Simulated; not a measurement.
# Br6C2H2, a composed functional: a self-consistent calculation at fixed positions

Program: an electronic-structure code (development build), plane waves with its own PAW datasets. The cell is strained, with displaced atoms. It was generated, and needn't be a real material.

## Input

Lengths are in Å, energies in eV and positions fractional. Keys for the starting density, mixing and convergence are left out.

```yaml
crystal:
  lattice:
    - [3.208368, 5.451649, -0.083566]
    - [-3.158895, 5.423086, -0.087106]
    - [0.004078, -0.113532, 7.188182]
  atoms:
    - { symbol: Br, position: [0.711102, 0.934006, 0.986895] }
    - { symbol: Br, position: [0.064669, 0.625224, 0.513358] }
    - { symbol: Br, position: [0.353599, 0.699248, 0.994023] }
    - { symbol: Br, position: [0.305649, 0.05079, 0.499901] }
    - { symbol: Br, position: [0.955615, 0.359785, 0.01071] }
    - { symbol: Br, position: [0.652576, 0.300267, 0.513795] }
    - { symbol: C, position: [0.672798, 0.664208, 0.078084] }
    - { symbol: C, position: [0.318583, 0.342962, 0.585478] }
    - { symbol: H, position: [0.667226, 0.659631, 0.236949] }
    - { symbol: H, position: [0.348057, 0.33981, 0.734781] }
kpoints:
  mp_grid: { grid: [3, 4, 3], shift: [0.0, 0.0, 0.0] }
magnetization:
  spin_polarized: false
scf:
  occupations: { method: fermi_dirac, width: 0.0512 }
  lower_state_search: "off"
hamiltonian:
  pseudopotentials: { kind: paw }
  xc: { exchange: b88, correlation: pbe }
basis:
  ecutwfc: 420
```

## Result

- Free energy: -17303.4535 eV per cell, -1730.3454 eV per atom (its zero depends on the PAW datasets)
- Energy extrapolated to zero smearing: -17303.4535 eV per cell
- Valence electrons: 52
- k-points at the start of the run: 19
- Spin: not polarised

Electrons near each atom are the smooth valence density's integral over a sphere (radii in Å: Br 1.40, C 1.06, H 0.66). The spheres may overlap, only waves up to 11 Å⁻¹ are summed, and the values aren't ionic charges.

| Atom | Electrons |
|---|---|
| Br 1 | 6.15 |
| Br 2 | 6.35 |
| Br 3 | 6.11 |
| Br 4 | 6.15 |
| Br 5 | 6.18 |
| Br 6 | 6.07 |
| C 7 | 3.93 |
| C 8 | 4.10 |
| H 9 | 0.80 |
| H 10 | 0.88 |

Long-wave Fourier components of the smooth valence density, as its integral over the cell times exp(-iG·r), in electrons:

| h k l | d, Å | Re | Im |
|---|---|---|---|
| 0 0 1 | 7.186 | 0.08 | 1.47 |
| 1 0 0 | 5.516 | -3.24 | -0.37 |
| 0 1 0 | 5.472 | -4.92 | 0.14 |
| 1 1 0 | 5.435 | -4.59 | -0.08 |
| 1 0 -1 | 4.407 | -3.11 | 9.53 |
| 1 1 -1 | 4.402 | 4.59 | -8.81 |
| 0 1 -1 | 4.390 | -3.02 | 9.75 |
| 1 0 1 | 4.344 | 3.91 | 8.60 |
| 0 1 1 | 4.318 | 3.34 | 9.56 |
| 1 1 1 | 4.271 | -4.84 | -8.09 |
| 0 0 2 | 3.593 | 23.0 | -5.83 |
| 1 -1 0 | 3.183 | -2.88 | 0.83 |
| 2 1 0 | 3.162 | -3.06 | 0.43 |
| 1 2 0 | 3.137 | -2.05 | -0.50 |

This state isn't known to be the ground state.
